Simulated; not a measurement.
# H2Pb4Cl2F2, PBE: a self-consistent calculation at fixed positions

Program: an electronic-structure code (development build), plane waves with its own PAW datasets. The cell is a known structure type with other elements put in, then strained and with its atoms displaced. It was generated, and needn't be a real material.

## Input

Lengths are in Å, energies in eV and positions fractional. Keys for the starting density, mixing and convergence are left out.

```yaml
crystal:
  lattice:
    - [8.37553, 0.003977, -0.023777]
    - [0.002437, 5.134419, 0.027263]
    - [-1.957944, 0.030427, 5.827768]
  atoms:
    - { symbol: H, position: [0.198657, 0.854536, 0.352236] }
    - { symbol: H, position: [0.814766, 0.350117, 0.65218] }
    - { symbol: Pb, position: [0.145691, 0.607718, 0.290993] }
    - { symbol: Pb, position: [0.856791, 0.126199, 0.704862] }
    - { symbol: Pb, position: [0.270266, 0.899541, 0.583282] }
    - { symbol: Pb, position: [0.750148, 0.423776, 0.425412] }
    - { symbol: Cl, position: [0.359139, 0.987566, 0.165416] }
    - { symbol: Cl, position: [0.635319, 0.489938, 0.834436] }
    - { symbol: F, position: [0.015162, 0.037648, 0.270669] }
    - { symbol: F, position: [0.984618, 0.528023, 0.728673] }
kpoints:
  mp_grid: { grid: [3, 4, 3], shift: [0.5, 0.5, 0.5] }
magnetization:
  spin_polarized: false
scf:
  occupations: { method: fermi_dirac, width: 0.0542 }
  lower_state_search: "off"
hamiltonian:
  pseudopotentials: { kind: paw }
  xc: pbe
basis:
  ecutwfc: 420
```

## Result

- Free energy: -51409.2018 eV per cell, -5140.9202 eV per atom (its zero depends on the PAW datasets)
- Energy extrapolated to zero smearing: -51409.1726 eV per cell
- Valence electrons: 86
- k-points at the start of the run: 18
- Spin: not polarised

Electrons near each atom are the smooth valence density's integral over a sphere (radii in Å: H 0.66, Pb 1.40, Cl 1.28, F 0.96). The spheres may overlap, only waves up to 11 Å⁻¹ are summed, and the values aren't ionic charges.

| Atom | Electrons |
|---|---|
| H 1 | 1.28 |
| H 2 | 1.51 |
| Pb 3 | 12.58 |
| Pb 4 | 12.84 |
| Pb 5 | 12.56 |
| Pb 6 | 12.66 |
| Cl 7 | 6.15 |
| Cl 8 | 6.14 |
| F 9 | 6.64 |
| F 10 | 6.68 |

Long-wave Fourier components of the smooth valence density, as its integral over the cell times exp(-iG·r), in electrons:

| h k l | d, Å | Re | Im |
|---|---|---|---|
| 1 0 0 | 7.932 | 19.7 | -0.17 |
| 0 0 1 | 5.822 | -22.8 | 0.46 |
| 1 0 -1 | 5.636 | 8.23 | 0.15 |
| 0 1 0 | 5.134 | -1.73 | 0.17 |
| 1 1 0 | 4.319 | 20.9 | -16.8 |
| 1 -1 0 | 4.302 | -23.5 | -13.2 |
| 1 0 1 | 4.106 | -21.5 | -1.16 |
| 2 0 0 | 3.966 | -13.8 | 2.54 |
| 2 0 -1 | 3.914 | 29.6 | -2.70 |
| 0 1 1 | 3.871 | 7.21 | -0.50 |
| 0 1 -1 | 3.830 | -5.37 | -0.43 |
| 1 -1 -1 | 3.809 | 16.8 | 7.40 |
| 1 1 -1 | 3.782 | -16.0 | 6.65 |
| 1 1 1 | 3.222 | -4.60 | 8.59 |

This state isn't known to be the ground state.
